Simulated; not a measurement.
# Ca2O2, a composed functional: a self-consistent calculation at fixed positions

Program: an electronic-structure code (development build), plane waves with its own PAW datasets. The cell is strained, with displaced atoms. It was generated, and needn't be a real material.

## Input

Lengths are in Å, energies in eV and positions fractional. Keys for the starting density, mixing and convergence are left out.

```yaml
crystal:
  lattice:
    - [-2.21085, 4.814329, 2.196259]
    - [2.350801, -0.082341, 2.500891]
    - [2.246315, 2.413824, 0.022145]
  atoms:
    - { symbol: Ca, position: [0.994819, 0.03469, 0.98312] }
    - { symbol: Ca, position: [0.500433, 0.534645, 0.007432] }
    - { symbol: O, position: [0.243826, 0.766451, 0.509375] }
    - { symbol: O, position: [0.724283, 0.261759, 0.531073] }
kpoints:
  mp_grid: { grid: [2, 4, 4], shift: [0, 0, 0] }
magnetization:
  spin_polarized: false
scf:
  occupations: { method: fermi_dirac, width: 0.0171 }
hamiltonian:
  pseudopotentials: { kind: paw }
  xc:
    exchange: pbe
    correlation: pbe
    exx: { coeff: 0.124, omega: 0.281 }
basis:
  ecutwfc: 420
```

## Result

The hybrid ran on the mesh above. Its free energy and density were then corrected to a 4×6×7 mesh, by adding the change that a PBE run showed between the two meshes.

- Free energy: -4775.5959 eV per cell, -1193.8990 eV per atom (its zero depends on the PAW datasets)
- Valence electrons: 32
- k-points at the start of the run: 20
- Spin: not polarised

Electrons near each atom are the smooth valence density's integral over a sphere (radii in Å: Ca 1.40, O 0.95). The spheres may overlap, only waves up to 11 Å⁻¹ are summed, and the values aren't ionic charges.

| Atom | Electrons |
|---|---|
| Ca 1 | 8.70 |
| Ca 2 | 8.80 |
| O 3 | 5.71 |
| O 4 | 5.72 |

Long-wave Fourier components of the smooth valence density, as its integral over the cell times exp(-iG·r), in electrons:

| h k l | d, Å | Re | Im |
|---|---|---|---|
| 1 0 0 | 5.255 | -0.72 | 0.20 |
| 0 1 0 | 2.998 | 0.12 | -0.01 |
| 1 0 1 | 2.917 | -0.12 | 1.04 |
| 1 -1 0 | 2.861 | 1.79 | 0.83 |
| 0 1 1 | 2.790 | 0.60 | 0.70 |
| 1 1 1 | 2.738 | 1.70 | -0.81 |
| 0 0 1 | 2.692 | 1.87 | 1.38 |
| 2 0 0 | 2.627 | 1.99 | -1.35 |
| 2 0 1 | 2.428 | 17.0 | 1.12 |
| 1 1 0 | 2.406 | 16.7 | -1.75 |
| 1 -1 -1 | 2.259 | 15.1 | 3.93 |
| 2 -1 0 | 2.206 | 0.62 | 0.49 |
| 2 1 1 | 2.179 | 0.60 | 0.89 |
| 1 0 -1 | 2.082 | 0.79 | -0.26 |

This state isn't known to be the ground state.
